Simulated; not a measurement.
# K4Ag2As2, PBE: a self-consistent calculation at fixed positions

Program: an electronic-structure code (development build), plane waves with its own PAW datasets. The cell is strained, with displaced atoms. It was generated, and needn't be a real material.

## Input

Lengths are in Å, energies in eV and positions fractional. Keys for the starting density, mixing and convergence are left out.

```yaml
crystal:
  lattice:
    - [5.030637, 3.97302, -0.007127]
    - [5.012728, -3.950362, -0.037721]
    - [0.026945, -0.023255, -6.03547]
  atoms:
    - { symbol: K, position: [0.664077, 0.970669, 0.770939] }
    - { symbol: K, position: [0.313078, 0.025162, 0.274253] }
    - { symbol: K, position: [0.981447, 0.706215, 0.231247] }
    - { symbol: K, position: [0.037787, 0.33345, 0.726314] }
    - { symbol: Ag, position: [0.506236, 0.457691, 0.973718] }
    - { symbol: Ag, position: [0.431507, 0.512063, 0.558189] }
    - { symbol: As, position: [0.223225, 0.772963, 0.781966] }
    - { symbol: As, position: [0.71309, 0.256072, 0.255498] }
kpoints:
  mp_grid: { grid: [3, 3, 3], shift: [0.5, 0.0, 0.5] }
magnetization:
  spin_polarized: false
scf:
  occupations: { method: fermi_dirac }
  lower_state_search: "off"
hamiltonian:
  pseudopotentials: { kind: paw }
  xc: pbe
basis:
  ecutwfc: 420
```

## Result

- Free energy: -31046.7391 eV per cell, -3880.8424 eV per atom (its zero depends on the PAW datasets)
- Energy extrapolated to zero smearing: -31046.7388 eV per cell
- Valence electrons: 104
- k-points at the start of the run: 14
- Spin: not polarised

Electrons near each atom are the smooth valence density's integral over a sphere (radii in Å: K 1.40, Ag 1.40, As 1.40). The spheres may overlap, only waves up to 11 Å⁻¹ are summed, and the values aren't ionic charges.

| Atom | Electrons |
|---|---|
| K 1 | 7.85 |
| K 2 | 7.85 |
| K 3 | 7.86 |
| K 4 | 7.85 |
| Ag 5 | 18.24 |
| Ag 6 | 18.21 |
| As 7 | 14.19 |
| As 8 | 14.07 |

Long-wave Fourier components of the smooth valence density, as the integral over the cell of the density times exp(-iG·r), in electrons:

| h k l | d, Å | Re | Im |
|---|---|---|---|
| 1 0 0 | 6.234 | -25.5 | -8.04 |
| 0 1 0 | 6.207 | -23.1 | -2.42 |
| 0 0 1 | 6.035 | 2.75 | 8.62 |
| 1 1 0 | 5.021 | 41.1 | 12.8 |
| 0 1 1 | 4.352 | -14.3 | -7.58 |
| 1 0 -1 | 4.337 | -18.8 | 9.44 |
| 1 0 1 | 4.335 | 15.1 | 2.03 |
| 0 1 -1 | 4.302 | 14.6 | 6.84 |
| 1 -1 0 | 3.962 | -2.03 | -4.53 |
| 1 1 1 | 3.877 | 3.38 | 5.76 |
| 1 1 -1 | 3.843 | 3.56 | -3.40 |
| 1 -1 -1 | 3.324 | 22.2 | -16.0 |
| 1 -1 1 | 3.300 | -22.0 | -5.25 |
| 2 0 0 | 3.117 | 6.01 | -1.25 |

This state isn't known to be the ground state.
